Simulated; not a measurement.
# Ge4, r2SCANh: a self-consistent calculation at fixed positions

Program: an electronic-structure code (development build), plane waves with its own PAW datasets. The cell is strained, with displaced atoms. It was generated, and needn't be a real material.

## Input

Lengths are in Å, energies in eV and positions fractional. Keys for the starting density, mixing and convergence are left out.

```yaml
crystal:
  lattice:
    - [-2.849258, 5.540233, 2.771637]
    - [2.788414, -0.011424, 2.733641]
    - [2.735574, 2.692567, 0.041416]
  atoms:
    - { symbol: Ge, position: [0.957226, 0.024, 0.998594] }
    - { symbol: Ge, position: [0.494517, 0.49934, 0.00023] }
    - { symbol: Ge, position: [0.113452, 0.405349, 0.209316] }
    - { symbol: Ge, position: [0.604403, 0.848058, 0.298593] }
kpoints:
  mp_grid: { grid: [2, 3, 4], shift: [0, 0, 0] }
magnetization:
  spin_polarized: false
scf:
  occupations: { method: cold, width: 0.0126 }
hamiltonian:
  pseudopotentials: { kind: paw }
  xc: r2scanh
basis:
  ecutwfc: 500
```

## Result

The hybrid ran on the mesh above. Its free energy and density were then corrected to a 3×6×6 mesh, by adding the change that an r2SCAN run showed between the two meshes.

- Free energy: -17209.3311 eV per cell, -4302.3328 eV per atom (its zero depends on the PAW datasets)
- Valence electrons: 56
- k-points at the start of the run: 14
- Spin: not polarised

Electrons near each atom are the smooth valence density's integral over a sphere (radii in Å: Ge 1.40). The spheres may overlap, only waves up to 11 Å⁻¹ are summed, and the values aren't ionic charges.

| Atom | Electrons |
|---|---|
| Ge 1 | 13.29 |
| Ge 2 | 13.37 |
| Ge 3 | 13.15 |
| Ge 4 | 13.45 |

Long-wave Fourier components of the smooth valence density, as its integral over the cell times exp(-iG·r), in electrons:

| h k l | d, Å | Re | Im |
|---|---|---|---|
| 1 0 0 | 6.431 | -0.83 | 2.34 |
| 0 1 1 | 3.324 | -1.58 | -2.86 |
| 0 1 0 | 3.286 | -2.63 | 1.04 |
| 1 0 1 | 3.251 | 3.45 | -0.82 |
| 2 0 0 | 3.215 | 22.8 | -13.9 |
| 1 -1 0 | 3.185 | 17.0 | 24.1 |
| 1 1 1 | 3.169 | 18.7 | 21.6 |
| 0 0 1 | 3.105 | 19.3 | -19.0 |
| 1 -1 -1 | 2.776 | -0.44 | 1.44 |
| 2 0 1 | 2.733 | -0.62 | 2.24 |
| 1 1 0 | 2.722 | 0.40 | -0.21 |
| 2 -1 0 | 2.557 | -3.86 | 6.16 |
| 2 1 1 | 2.523 | -1.33 | 3.15 |
| 1 0 -1 | 2.491 | 3.80 | -1.34 |

This state isn't known to be the ground state.
